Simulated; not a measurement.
# O2H2Na2, r2SCAN: a self-consistent calculation at fixed positions

Program: an electronic-structure code (development build), plane waves with its own PAW datasets. The cell matches entry 2310820 of the Crystallography Open Database, at 1.012 times its volume per atom.

## Input

Lengths are in Å, energies in eV and positions fractional. Keys for the starting density, mixing and convergence are left out.

```yaml
crystal:
  lattice:
    - [3.35849, 0.0, 0.0]
    - [0.0, 3.458893, 0.0]
    - [1.280634, 0.0, 5.740005]
  atoms:
    - { symbol: O, position: [0.164, 0.25, 0.236] }
    - { symbol: O, position: [0.836, 0.75, 0.764] }
    - { symbol: H, position: [0.073, 0.25, 0.389] }
    - { symbol: H, position: [0.927, 0.75, 0.611] }
    - { symbol: Na, position: [0.32, 0.25, 0.821] }
    - { symbol: Na, position: [0.68, 0.75, 0.179] }
kpoints:
  mp_grid: { grid: [6, 5, 3], shift: [0.5, 0.0, 0.5] }
magnetization:
  spin_polarized: false
scf:
  occupations: { method: fermi_dirac, width: 0.1202 }
  lower_state_search: "off"
hamiltonian:
  pseudopotentials: { kind: paw }
  xc: r2scan
basis:
  ecutwfc: 500
```

## Result

- Free energy: -4149.2824 eV per cell, -691.5471 eV per atom (its zero depends on the PAW datasets)
- Energy extrapolated to zero smearing: -4149.2824 eV per cell
- Valence electrons: 32
- k-points at the start of the run: 27
- Spin: not polarised

Electrons near each atom are the smooth valence density's integral over a sphere (radii in Å: O 0.95, H 0.66, Na 1.40). The spheres may overlap, only waves up to 11 Å⁻¹ are summed, and the values aren't ionic charges.

| Atom | Electrons |
|---|---|
| O 1 | 5.93 |
| O 2 | 5.93 |
| H 3 | 1.32 |
| H 4 | 1.32 |
| Na 5 | 8.36 |
| Na 6 | 8.36 |

Long-wave Fourier components of the smooth valence density, as its integral over the cell times exp(-iG·r), in electrons:

| h k l | d, Å | Re | Im |
|---|---|---|---|
| 0 0 1 | 5.740 | 6.81 | 0.00 |
| 1 0 0 | 3.278 | 0.15 | 0.00 |
| 1 0 1 | 3.158 | -0.15 | 0.00 |
| 0 1 1 | 2.963 | 2.16 | 0.00 |
| 0 1 -1 | 2.963 | -2.16 | 0.00 |
| 0 0 2 | 2.870 | -17.2 | 0.00 |
| 1 0 -1 | 2.612 | -5.42 | 0.00 |
| 1 0 2 | 2.438 | 7.24 | 0.00 |
| 1 1 0 | 2.379 | -17.6 | 0.00 |
| 1 -1 0 | 2.379 | 17.6 | 0.00 |
| 1 1 1 | 2.332 | -13.7 | 0.00 |
| 1 -1 1 | 2.332 | 13.7 | 0.00 |
| 0 1 2 | 2.209 | 8.52 | 0.00 |
| 0 1 -2 | 2.209 | -8.52 | 0.00 |

This state isn't known to be the ground state.
